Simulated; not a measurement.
# Na5SCoH2, PBEsol: a self-consistent calculation at fixed positions

Program: an electronic-structure code (development build), plane waves with its own PAW datasets. The cell is a known structure type with other elements put in, at an estimated volume. It was generated, and needn't be a real material.

## Input

Lengths are in Å, energies in eV and positions fractional. Keys for the starting density, mixing and convergence are left out.

```yaml
crystal:
  lattice:
    - [4.645045, 0.0, 0.0]
    - [0.0, 4.645045, 0.0]
    - [0.0, 0.0, 8.138451]
  atoms:
    - { symbol: Na, position: [0.0, 0.0, 0.5] }
    - { symbol: S, position: [0.5, 0.5, 0.5] }
    - { symbol: Na, position: [0.0, 0.5, 0.2558] }
    - { symbol: Na, position: [0.5, 0.0, 0.2558] }
    - { symbol: Na, position: [0.0, 0.5, 0.7442] }
    - { symbol: Na, position: [0.5, 0.0, 0.7442] }
    - { symbol: Co, position: [0.0, 0.0, 0.0] }
    - { symbol: H, position: [0.0, 0.0, 0.2187] }
    - { symbol: H, position: [0.0, 0.0, 0.7813] }
kpoints:
  mp_grid: { grid: [4, 4, 3], shift: [0.5, 0.5, 0.0] }
magnetization:
  spin_polarized: false
scf:
  occupations: { method: methfessel_paxton, width: 0.0149 }
  lower_state_search: "off"
hamiltonian:
  pseudopotentials: { kind: paw }
  xc: pbesol
basis:
  ecutwfc: 420
```

## Result

- Free energy: -13389.0260 eV per cell, -1487.6696 eV per atom (its zero depends on the PAW datasets)
- Energy extrapolated to zero smearing: -13389.0258 eV per cell
- Valence electrons: 70
- k-points at the start of the run: 6
- Spin: not polarised

Electrons near each atom are the smooth valence density's integral over a sphere (radii in Å: Na 1.40, S 1.32, Co 1.39, H 0.66). The spheres may overlap, only waves up to 11 Å⁻¹ are summed, and the values aren't ionic charges.

| Atom | Electrons |
|---|---|
| Na 1 | 8.27 |
| S 2 | 5.19 |
| Na 3 | 8.29 |
| Na 4 | 8.29 |
| Na 5 | 8.29 |
| Na 6 | 8.29 |
| Co 7 | 16.28 |
| H 8 | 0.64 |
| H 9 | 0.64 |

Long-wave Fourier components of the smooth valence density, as its integral over the cell times exp(-iG·r), in electrons:

| h k l | d, Å | Re | Im |
|---|---|---|---|
| 0 0 1 | 8.139 | 1.70 | 0.00 |
| 0 1 0 | 4.645 | 19.8 | 0.00 |
| 1 0 0 | 4.645 | 19.8 | 0.00 |
| 0 0 2 | 4.069 | -5.25 | 0.00 |
| 0 1 1 | 4.034 | 11.2 | 0.00 |
| 0 1 -1 | 4.034 | 11.2 | 0.00 |
| 1 0 1 | 4.034 | 11.2 | 0.00 |
| 1 0 -1 | 4.034 | 11.2 | 0.00 |
| 1 1 0 | 3.284 | -2.87 | 0.00 |
| 1 -1 0 | 3.284 | -2.87 | 0.00 |
| 0 1 2 | 3.061 | 15.2 | 0.00 |
| 0 1 -2 | 3.061 | 15.2 | 0.00 |
| 1 0 2 | 3.061 | 15.2 | 0.00 |
| 1 0 -2 | 3.061 | 15.2 | 0.00 |

This state isn't known to be the ground state.
